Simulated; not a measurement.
# H4FeS7, PBE: a self-consistent calculation at fixed positions

Program: an electronic-structure code (development build), plane waves with its own PAW datasets. The cell is a known structure type with other elements put in, then strained and with its atoms displaced. It was generated, and needn't be a real material.

## Input

Lengths are in Å, energies in eV and positions fractional. Keys for the starting density, mixing and convergence are left out.

```yaml
crystal:
  lattice:
    - [0.001919, 3.369366, -0.006467]
    - [5.373244, -1.681597, 0.00319]
    - [2.472739, 0.020082, -9.338525]
  atoms:
    - { symbol: H, position: [0.14534, 0.261379, 0.080244] }
    - { symbol: H, position: [0.895797, 0.759015, 0.92114] }
    - { symbol: H, position: [0.316659, 0.637092, 0.343602] }
    - { symbol: H, position: [0.673437, 0.358712, 0.668125] }
    - { symbol: Fe, position: [0.985249, 0.007856, 0.507301] }
    - { symbol: S, position: [0.968527, 0.951461, 0.299818] }
    - { symbol: S, position: [0.025373, 0.060863, 0.692624] }
    - { symbol: S, position: [0.260631, 0.500803, 0.859282] }
    - { symbol: S, position: [0.745219, 0.490607, 0.150809] }
    - { symbol: S, position: [0.346556, 0.713036, 0.539015] }
    - { symbol: S, position: [0.657495, 0.297355, 0.45325] }
    - { symbol: S, position: [0.488193, 0.995487, 0.000817] }
kpoints:
  mp_grid: { grid: [6, 4, 2], shift: [0.0, 0.0, 0.5] }
magnetization:
  spin_polarized: false
scf:
  occupations: { method: fermi_dirac }
  lower_state_search: "off"
hamiltonian:
  pseudopotentials: { kind: paw }
  xc: pbe
basis:
  ecutwfc: 420
```

## Result

- Free energy: -10847.2039 eV per cell, -903.9337 eV per atom (its zero depends on the PAW datasets)
- Energy extrapolated to zero smearing: -10847.0639 eV per cell
- Valence electrons: 62
- k-points at the start of the run: 24
- Spin: not polarised

Electrons near each atom are the smooth valence density's integral over a sphere (radii in Å: H 0.66, Fe 1.40, S 1.32). The spheres may overlap, only waves up to 11 Å⁻¹ are summed, and the values aren't ionic charges.

| Atom | Electrons |
|---|---|
| H 1 | 0.41 |
| H 2 | 0.41 |
| H 3 | 0.44 |
| H 4 | 0.45 |
| Fe 5 | 17.12 |
| S 6 | 5.14 |
| S 7 | 5.47 |
| S 8 | 4.83 |
| S 9 | 4.82 |
| S 10 | 5.19 |
| S 11 | 5.22 |
| S 12 | 4.82 |

Long-wave Fourier components of the smooth valence density, as its integral over the cell times exp(-iG·r), in electrons:

| h k l | d, Å | Re | Im |
|---|---|---|---|
| 0 0 1 | 9.338 | -16.6 | 0.15 |
| 0 1 0 | 5.195 | 14.7 | -1.08 |
| 0 1 1 | 5.132 | -14.3 | 1.45 |
| 0 0 2 | 4.669 | 16.4 | -1.09 |
| 0 1 -1 | 4.114 | -14.5 | -0.02 |
| 0 1 2 | 4.022 | 11.6 | -1.74 |
| 1 0 0 | 3.205 | 11.4 | 0.94 |
| 1 -1 0 | 3.205 | 11.2 | 1.73 |
| 0 0 3 | 3.113 | -11.8 | 2.02 |
| 1 0 1 | 3.112 | -7.43 | -1.00 |
| 1 -1 -1 | 3.104 | -6.74 | -2.47 |
| 0 1 -2 | 3.100 | 11.3 | 1.32 |
| 0 1 3 | 3.034 | -5.30 | 2.06 |
| 1 -1 1 | 2.964 | -15.7 | -1.08 |

This state isn't known to be the ground state.
